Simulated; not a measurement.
# Ni2S2, a composed functional: a self-consistent calculation at fixed positions

Program: an electronic-structure code (development build), plane waves with its own PAW datasets. The cell is a known structure type with other elements put in, at an estimated volume. It was generated, and needn't be a real material.

## Input

Lengths are in Å, energies in eV and positions fractional. Keys for the starting density, mixing and convergence are left out.

```yaml
crystal:
  lattice:
    - [1.607212, 2.783769, 0.0]
    - [-1.607212, 2.783769, 0.0]
    - [0.0, 0.0, 5.5675]
  atoms:
    - { symbol: Ni, position: [0.0, 0.0, 0.0], spin: 2.0 }
    - { symbol: Ni, position: [0.0, 0.0, 0.5], spin: -2.0 }
    - { symbol: S, position: [0.3333, 0.3334, 0.25] }
    - { symbol: S, position: [0.6666, 0.6667, 0.75] }
kpoints:
  mp_grid: { grid: [6, 6, 3], shift: [0.0, 0.0, 0.0] }
magnetization:
  spin_polarized: true
scf:
  occupations: { method: gaussian, width: 0.0204 }
hamiltonian:
  pseudopotentials: { kind: paw }
  xc: { exchange: r2scan, correlation: pbesol }
basis:
  ecutwfc: 500
```

## Result

- Free energy: -13518.3902 eV per cell, -3379.5975 eV per atom (its zero depends on the PAW datasets)
- Energy extrapolated to zero smearing: -13518.3902 eV per cell
- Valence electrons: 48
- k-points at the start of the run: 34
- Spin: collinear
- Total spin moment of the cell: about 0.0 μB

Electrons near each atom are the smooth valence density's integral over a sphere (radii in Å: Ni 1.38, S 1.32). The spheres may overlap, only waves up to 11 Å⁻¹ are summed, and the values aren't ionic charges. The spin moments are the program's own, from other spheres that don't overlap.

| Atom | Electrons | Spin moment, μB |
|---|---|---|
| Ni 1 | 17.99 | 1.11 |
| Ni 2 | 17.99 | -1.11 |
| S 3 | 5.71 | 0.00 |
| S 4 | 5.71 | 0.00 |

Long-wave Fourier components of the smooth valence density, as its integral over the cell times exp(-iG·r), in electrons:

| h k l | d, Å | Re | Im |
|---|---|---|---|
| 0 1 0 | 2.784 | 23.8 | 0.00 |
| 1 0 0 | 2.784 | 23.8 | 0.00 |
| 1 1 0 | 2.784 | 23.8 | 0.00 |
| 0 0 2 | 2.784 | 21.5 | 0.00 |
| 0 1 1 | 2.490 | -3.13 | 0.00 |
| 0 1 -1 | 2.490 | 3.13 | 0.00 |
| 1 0 1 | 2.490 | -3.13 | 0.00 |
| 1 0 -1 | 2.490 | 3.13 | 0.00 |
| 1 1 1 | 2.490 | 3.13 | 0.00 |
| 1 1 -1 | 2.490 | -3.13 | 0.00 |
| 0 1 2 | 1.968 | 21.5 | 0.00 |
| 0 1 -2 | 1.968 | 21.5 | 0.00 |
| 1 0 2 | 1.968 | 21.5 | 0.00 |
| 1 0 -2 | 1.968 | 21.5 | 0.00 |

This state isn't known to be the ground state.
